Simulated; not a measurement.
# PdRu, PBE: a self-consistent calculation at fixed positions

Program: an electronic-structure code (development build), plane waves with its own PAW datasets. The cell is a known structure type with other elements put in, then strained and with its atoms displaced. It was generated, and needn't be a real material.

## Input

Lengths are in Å, energies in eV and positions fractional. Keys for the starting density, mixing and convergence are left out.

```yaml
crystal:
  lattice:
    - [3.002378, -0.003925, -0.008227]
    - [-0.003925, 2.99631, -0.002929]
    - [-0.008227, -0.002929, 2.994916]
  atoms:
    - { symbol: Pd, position: [0.56376, 0.538119, 0.424264] }
    - { symbol: Ru, position: [0.993911, 0.995607, 0.083261] }
kpoints:
  mp_grid: { grid: [6, 6, 6], shift: [0.5, 0.5, 0.5] }
magnetization:
  spin_polarized: false
scf:
  occupations: { method: fermi_dirac }
  lower_state_search: "off"
hamiltonian:
  pseudopotentials: { kind: paw }
  xc: pbe
basis:
  ecutwfc: 420
```

## Result

- Free energy: -12848.5505 eV per cell, -6424.2753 eV per atom (its zero depends on the PAW datasets)
- Energy extrapolated to zero smearing: -12848.5000 eV per cell
- Valence electrons: 34
- k-points at the start of the run: 108
- Spin: not polarised

Electrons near each atom are the smooth valence density's integral over a sphere (radii in Å: Pd 1.40, Ru 1.40). The spheres may overlap, only waves up to 11 Å⁻¹ are summed, and the values aren't ionic charges.

| Atom | Electrons |
|---|---|
| Pd 1 | 18.12 |
| Ru 2 | 15.74 |

Long-wave Fourier components of the smooth valence density, as its integral over the cell times exp(-iG·r), in electrons:

| h k l | d, Å | Re | Im |
|---|---|---|---|
| 1 0 0 | 3.002 | -1.05 | 4.92 |
| 0 1 0 | 2.996 | -1.63 | 3.03 |
| 0 0 1 | 2.995 | -1.96 | -10.2 |
| 1 0 -1 | 2.126 | 10.5 | -2.78 |
| 1 -1 0 | 2.124 | 14.3 | -1.22 |
| 0 1 -1 | 2.120 | 11.4 | -1.94 |
| 1 1 0 | 2.118 | 12.7 | -4.37 |
| 0 1 1 | 2.116 | 13.3 | -1.13 |
| 1 0 1 | 2.115 | 13.5 | -2.33 |
| 1 -1 -1 | 1.734 | -0.85 | 5.69 |
| 1 1 -1 | 1.734 | 1.13 | 7.64 |
| 1 -1 1 | 1.730 | -1.64 | -3.94 |
| 1 1 1 | 1.725 | -1.72 | -0.97 |
| 2 0 0 | 1.501 | 6.06 | -2.81 |

This state isn't known to be the ground state.
